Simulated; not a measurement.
# NNb2, a composed functional: a self-consistent calculation at fixed positions

Program: an electronic-structure code (development build), plane waves with its own PAW datasets. The cell is a crystal's, with a point defect. It was generated, and needn't be a real material.

## Input

Lengths are in Å, energies in eV and positions fractional. Keys for the starting density, mixing and convergence are left out.

```yaml
crystal:
  lattice:
    - [2.984794, -0.019493, 0.066576]
    - [-1.509279, 2.538198, -0.069682]
    - [0.124265, -0.07844, 5.535313]
  atoms:
    - { symbol: "N", position: [0.953417, 0.985469, 0.486393] }
    - { symbol: Nb, position: [0.30102, 0.655443, 0.25922] }
    - { symbol: Nb, position: [0.684386, 0.412496, 0.714516] }
kpoints:
  mp_grid: { grid: [7, 7, 3], shift: [0.5, 0.5, 0.0] }
magnetization:
  spin_polarized: false
scf:
  occupations: { method: fermi_dirac, width: 0.0202 }
  lower_state_search: "off"
hamiltonian:
  pseudopotentials: { kind: paw }
  xc:
    exchange: { pbe: { weight: 1.0, kappa: 0.865, mu: 0.1216 } }
    correlation: pbesol
basis:
  ecutwfc: 420
```

## Result

- Free energy: -9369.0284 eV per cell, -3123.0095 eV per atom (its zero depends on the PAW datasets)
- Energy extrapolated to zero smearing: -9369.0271 eV per cell
- Valence electrons: 31
- k-points at the start of the run: 74
- Spin: not polarised

Electrons near each atom are the smooth valence density's integral over a sphere (radii in Å: N 1.02, Nb 1.40). The spheres may overlap, only waves up to 11 Å⁻¹ are summed, and the values aren't ionic charges.

| Atom | Electrons |
|---|---|
| N 1 | 5.22 |
| Nb 2 | 11.69 |
| Nb 3 | 11.75 |

Long-wave Fourier components of the smooth valence density, as its integral over the cell times exp(-iG·r), in electrons:

| h k l | d, Å | Re | Im |
|---|---|---|---|
| 0 0 1 | 5.529 | -7.26 | -0.62 |
| 0 0 2 | 2.765 | -8.57 | -1.41 |
| 1 -1 0 | 2.583 | -1.34 | -0.54 |
| 1 0 0 | 2.555 | -1.16 | 0.66 |
| 0 1 0 | 2.527 | -4.85 | 1.93 |
| 1 -1 1 | 2.389 | 6.53 | 2.48 |
| 1 0 1 | 2.341 | -10.8 | -2.05 |
| 0 1 -1 | 2.324 | -7.80 | 1.57 |
| 1 0 -1 | 2.299 | 6.65 | -0.89 |
| 1 -1 -1 | 2.294 | -10.4 | -1.70 |
| 0 1 1 | 2.275 | 4.76 | -1.44 |
| 1 -1 2 | 1.939 | 2.47 | 0.99 |
| 1 0 2 | 1.899 | 5.83 | 1.73 |
| 0 1 -2 | 1.892 | 7.38 | -2.32 |

This state isn't known to be the ground state.
